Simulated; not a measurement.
# BeCuO3, HSE06: a self-consistent calculation at fixed positions

Program: an electronic-structure code (development build), plane waves with its own PAW datasets. The cell is a known structure type with other elements put in, at an estimated volume. It was generated, and needn't be a real material.

## Input

Lengths are in Å, energies in eV and positions fractional. Keys for the starting density, mixing and convergence are left out.

```yaml
crystal:
  lattice:
    - [3.33337651, 0.0, 0.0]
    - [0.0, 3.33337651, 0.0]
    - [0.0, 0.0, 3.5145449]
  atoms:
    - { symbol: Be, position: [0.0, 0.0, 0.0] }
    - { symbol: Cu, position: [0.5, 0.5, 0.5347], spin: 1.0 }
    - { symbol: O, position: [0.5, 0.5, 0.102] }
    - { symbol: O, position: [0.5, 0.0, 0.605] }
    - { symbol: O, position: [0.0, 0.5, 0.605] }
kpoints:
  mp_grid: { grid: [5, 5, 5], shift: [0, 0, 0] }
magnetization:
  spin_polarized: true
scf:
  occupations: { method: fermi_dirac }
hamiltonian:
  pseudopotentials: { kind: paw }
  xc: hse06
basis:
  ecutwfc: 420
```

## Result

- Free energy: -8407.3773 eV per cell, -1681.4755 eV per atom (its zero depends on the PAW datasets)
- Energy extrapolated to zero smearing: -8407.3737 eV per cell
- Valence electrons: 39
- k-points at the start of the run: 18
- Spin: collinear, with every site's spin moment under 0.01 μB

Electrons near each atom are the smooth valence density's integral over a sphere (radii in Å: Be 1.31, Cu 1.40, O 0.95). The spheres may overlap, only waves up to 11 Å⁻¹ are summed, and the values aren't ionic charges.

| Atom | Electrons |
|---|---|
| Be 1 | 1.19 |
| Cu 2 | 23.26 |
| O 3 | 5.98 |
| O 4 | 5.94 |
| O 5 | 5.94 |

Long-wave Fourier components of the smooth valence density, as its integral over the cell times exp(-iG·r), in electrons:

| h k l | d, Å | Re | Im |
|---|---|---|---|
| 0 0 1 | 3.514 | -18.1 | 6.47 |
| 0 1 0 | 3.333 | -19.2 | 0.00 |
| 1 0 0 | 3.333 | -19.2 | 0.00 |
| 0 1 1 | 2.419 | 9.48 | -0.34 |
| 0 1 -1 | 2.419 | 9.48 | 0.34 |
| 1 0 1 | 2.419 | 9.48 | -0.34 |
| 1 0 -1 | 2.419 | 9.48 | 0.34 |
| 1 1 0 | 2.357 | 8.83 | 0.00 |
| 1 -1 0 | 2.357 | 8.83 | 0.00 |
| 1 1 1 | 1.958 | -3.83 | -2.96 |
| 1 1 -1 | 1.958 | -3.83 | 2.96 |
| 1 -1 1 | 1.958 | -3.83 | -2.96 |
| 1 -1 -1 | 1.958 | -3.83 | 2.96 |
| 0 0 2 | 1.757 | 11.1 | -11.5 |

This state isn't known to be the ground state.
